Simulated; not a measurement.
# Fe2Nb4O8, r2SCAN: a self-consistent calculation at fixed positions

Program: an electronic-structure code (development build), plane waves with its own PAW datasets. The cell is a known structure type with other elements put in, at an estimated volume. It was generated, and needn't be a real material.

## Input

Lengths are in Å, energies in eV and positions fractional. Keys for the starting density, mixing and convergence are left out.

```yaml
crystal:
  lattice:
    - [0.0, 4.366515, 4.366515]
    - [4.366515, 0.0, 4.366515]
    - [4.366515, 4.366515, 0.0]
  atoms:
    - { symbol: Fe, position: [0.0, 0.0, 0.0] }
    - { symbol: Fe, position: [0.25, 0.25, 0.25] }
    - { symbol: Nb, position: [0.625, 0.625, 0.625] }
    - { symbol: Nb, position: [0.125, 0.625, 0.625] }
    - { symbol: Nb, position: [0.625, 0.625, 0.125] }
    - { symbol: Nb, position: [0.625, 0.125, 0.625] }
    - { symbol: O, position: [0.386, 0.386, 0.386] }
    - { symbol: O, position: [0.408, 0.864, 0.864] }
    - { symbol: O, position: [0.386, 0.386, 0.842] }
    - { symbol: O, position: [0.864, 0.408, 0.864] }
    - { symbol: O, position: [0.842, 0.386, 0.386] }
    - { symbol: O, position: [0.864, 0.864, 0.864] }
    - { symbol: O, position: [0.386, 0.842, 0.386] }
    - { symbol: O, position: [0.864, 0.864, 0.408] }
kpoints:
  mp_grid: { grid: [4, 4, 4], shift: [0.0, 0.0, 0.0] }
magnetization:
  spin_polarized: false
scf:
  occupations: { method: methfessel_paxton, width: 0.0265 }
  lower_state_search: "off"
hamiltonian:
  pseudopotentials: { kind: paw }
  xc: r2scan
basis:
  ecutwfc: 500
```

## Result

- Free energy: -31776.6947 eV per cell, -2269.7639 eV per atom (its zero depends on the PAW datasets)
- Energy extrapolated to zero smearing: -31776.6944 eV per cell
- Valence electrons: 132
- k-points at the start of the run: 8
- Spin: not polarised

Electrons near each atom are the smooth valence density's integral over a sphere (radii in Å: Fe 1.40, Nb 1.40, O 0.95). The spheres may overlap, only waves up to 11 Å⁻¹ are summed, and the values aren't ionic charges.

| Atom | Electrons |
|---|---|
| Fe 1 | 15.55 |
| Fe 2 | 15.55 |
| Nb 3 | 11.77 |
| Nb 4 | 11.77 |
| Nb 5 | 11.77 |
| Nb 6 | 11.77 |
| O 7 | 5.81 |
| O 8 | 5.81 |
| O 9 | 5.81 |
| O 10 | 5.81 |
| O 11 | 5.81 |
| O 12 | 5.81 |
| O 13 | 5.81 |
| O 14 | 5.81 |

Long-wave Fourier components of the smooth valence density, as its integral over the cell times exp(-iG·r), in electrons:

| h k l | d, Å | Re | Im |
|---|---|---|---|
| 0 0 1 | 5.042 | -3.25 | 3.25 |
| 0 1 0 | 5.042 | -3.25 | 3.25 |
| 1 0 0 | 5.042 | -3.25 | 3.25 |
| 1 1 1 | 5.042 | -3.25 | -3.25 |
| 0 1 -1 | 3.088 | 23.9 | 0.00 |
| 1 0 -1 | 3.088 | 23.9 | 0.00 |
| 1 1 2 | 3.088 | 23.9 | 0.00 |
| 1 2 1 | 3.088 | 23.9 | 0.00 |
| 1 -1 0 | 3.088 | 23.9 | 0.00 |
| 2 1 1 | 3.088 | 23.9 | 0.00 |
| 0 1 2 | 2.633 | 18.0 | 18.0 |
| 0 2 1 | 2.633 | 18.0 | 18.0 |
| 1 0 2 | 2.633 | 18.0 | 18.0 |
| 1 1 -1 | 2.633 | 18.0 | -18.0 |

This state isn't known to be the ground state.
